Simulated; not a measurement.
# SnS4Ag2Hg, HSE06: a self-consistent calculation at fixed positions

Program: an electronic-structure code (development build), plane waves with its own PAW datasets. The cell is a known structure type with other elements put in, then strained and with its atoms displaced. It was generated, and needn't be a real material.

## Input

Lengths are in Å, energies in eV and positions fractional. Keys for the starting density, mixing and convergence are left out.

```yaml
crystal:
  lattice:
    - [0.108218, 6.183254, -0.01727]
    - [6.104112, 0.108218, 0.0495]
    - [3.057683, 3.162651, -5.455799]
  atoms:
    - { symbol: Sn, position: [0.47594, 0.504595, 0.012612] }
    - { symbol: S, position: [0.388895, 0.366761, 0.736181] }
    - { symbol: S, position: [0.58813, 0.131928, 0.22575] }
    - { symbol: S, position: [0.863956, 0.895433, 0.770452] }
    - { symbol: S, position: [0.165771, 0.611083, 0.259994] }
    - { symbol: Ag, position: [0.759522, 0.232815, 0.53399] }
    - { symbol: Ag, position: [0.222216, 0.735193, 0.518693] }
    - { symbol: Hg, position: [0.016667, 0.98506, 0.026415] }
kpoints:
  mp_grid: { grid: [2, 2, 2], shift: [0, 0, 0] }
magnetization:
  spin_polarized: false
scf:
  occupations: { method: cold, width: 0.0328 }
hamiltonian:
  pseudopotentials: { kind: paw }
  xc: hse06
basis:
  ecutwfc: 420
```

## Result

The hybrid ran on the mesh above. Its free energy and density were then corrected to a 4×4×4 mesh, by adding the change that a PBE run showed between the two meshes.

- Free energy: -38643.7051 eV per cell, -4830.4631 eV per atom (its zero depends on the PAW datasets)
- Valence electrons: 96
- k-points at the start of the run: 8
- Spin: not polarised

Electrons near each atom are the smooth valence density's integral over a sphere (radii in Å: Sn 1.40, S 1.32, Ag 1.40, Hg 1.40). The spheres may overlap, only waves up to 11 Å⁻¹ are summed, and the values aren't ionic charges.

| Atom | Electrons |
|---|---|
| Sn 1 | 12.26 |
| S 2 | 5.30 |
| S 3 | 5.29 |
| S 4 | 5.35 |
| S 5 | 5.51 |
| Ag 6 | 18.15 |
| Ag 7 | 18.09 |
| Hg 8 | 18.47 |

Long-wave Fourier components of the smooth valence density, as its integral over the cell times exp(-iG·r), in electrons:

| h k l | d, Å | Re | Im |
|---|---|---|---|
| 0 0 1 | 5.471 | -3.90 | 1.81 |
| 1 0 1 | 5.396 | -2.52 | -2.24 |
| 0 1 0 | 5.368 | 6.02 | 0.81 |
| 1 0 0 | 5.367 | 7.35 | -4.27 |
| 0 1 1 | 5.290 | 8.62 | 0.86 |
| 1 1 1 | 4.420 | -5.28 | -1.09 |
| 1 -1 0 | 4.267 | -5.05 | 0.54 |
| 1 1 0 | 3.452 | 50.2 | 18.2 |
| 1 1 2 | 3.425 | 48.5 | -21.8 |
| 1 -1 1 | 3.392 | 47.9 | 2.54 |
| 1 -1 -1 | 3.338 | 48.6 | -6.92 |
| 0 1 -1 | 3.155 | 3.54 | 1.90 |
| 1 0 2 | 3.150 | 9.85 | -4.46 |
| 1 0 -1 | 3.133 | 4.29 | -1.37 |

This state isn't known to be the ground state.
